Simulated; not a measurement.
# Y3Co9, a composed functional: a self-consistent calculation at fixed positions

Program: an electronic-structure code (development build), plane waves with its own PAW datasets. The cell matches entry 1539690 of the Crystallography Open Database, at 1.023 times its volume per atom.

## Input

Lengths are in Å, energies in eV and positions fractional. Keys for the starting density, mixing and convergence are left out.

```yaml
crystal:
  lattice:
    - [5.055994, 0.0, 0.0]
    - [-2.527997, 4.37862, 0.0]
    - [0.0, -2.919077, 8.190194]
  atoms:
    - { symbol: "Y", position: [0.14, 0.28, 0.42] }
    - { symbol: "Y", position: [0.86, 0.72, 0.58] }
    - { symbol: "Y", position: [0.0, 0.0, 0.0] }
    - { symbol: Co, position: [0.5, 0.0, 0.5] }
    - { symbol: Co, position: [0.335, 0.67, 0.005] }
    - { symbol: Co, position: [0.665, 0.33, 0.995] }
    - { symbol: Co, position: [0.582, 0.664, 0.246] }
    - { symbol: Co, position: [0.582, 0.164, 0.246] }
    - { symbol: Co, position: [0.082, 0.664, 0.246] }
    - { symbol: Co, position: [0.418, 0.336, 0.754] }
    - { symbol: Co, position: [0.918, 0.336, 0.754] }
    - { symbol: Co, position: [0.418, 0.836, 0.754] }
kpoints:
  mp_grid: { grid: [4, 5, 3], shift: [0.0, 0.5, 0.0] }
magnetization:
  spin_polarized: false
scf:
  occupations: { method: fermi_dirac, width: 0.0195 }
  lower_state_search: "off"
hamiltonian:
  pseudopotentials: { kind: paw }
  xc: { exchange: { pbe: 0.17, b88: 0.83 }, correlation: pbe }
basis:
  ecutwfc: 420
```

## Result

- Free energy: -57774.1347 eV per cell, -4814.5112 eV per atom (its zero depends on the PAW datasets)
- Energy extrapolated to zero smearing: -57774.1168 eV per cell
- Valence electrons: 186
- k-points at the start of the run: 31
- Spin: not polarised

Electrons near each atom are the smooth valence density's integral over a sphere (radii in Å: Y 1.40, Co 1.39). The spheres may overlap, only waves up to 11 Å⁻¹ are summed, and the values aren't ionic charges.

| Atom | Electrons |
|---|---|
| Y 1 | 9.03 |
| Y 2 | 9.03 |
| Y 3 | 8.90 |
| Co 4 | 16.81 |
| Co 5 | 16.74 |
| Co 6 | 16.74 |
| Co 7 | 16.82 |
| Co 8 | 16.82 |
| Co 9 | 16.82 |
| Co 10 | 16.82 |
| Co 11 | 16.82 |
| Co 12 | 16.82 |

Long-wave Fourier components of the smooth valence density, as its integral over the cell times exp(-iG·r), in electrons:

| h k l | d, Å | Re | Im |
|---|---|---|---|
| 0 0 1 | 8.190 | 11.3 | 0.00 |
| 1 0 0 | 4.311 | -38.0 | 0.00 |
| 1 -1 0 | 4.311 | -38.0 | 0.00 |
| 0 1 -1 | 4.311 | -38.0 | 0.00 |
| 1 0 -1 | 4.125 | -9.82 | 0.00 |
| 1 -1 1 | 4.125 | -9.82 | 0.00 |
| 0 1 0 | 4.125 | -9.82 | 0.00 |
| 0 0 2 | 4.095 | -28.2 | 0.00 |
| 1 0 1 | 3.566 | 6.45 | 0.00 |
| 1 -1 -1 | 3.566 | 6.45 | 0.00 |
| 0 1 -2 | 3.566 | 6.45 | 0.00 |
| 0 1 1 | 3.269 | -0.71 | 0.00 |
| 1 0 -2 | 3.269 | -0.71 | 0.00 |
| 1 -1 2 | 3.269 | -0.72 | 0.00 |

This state isn't known to be the ground state.
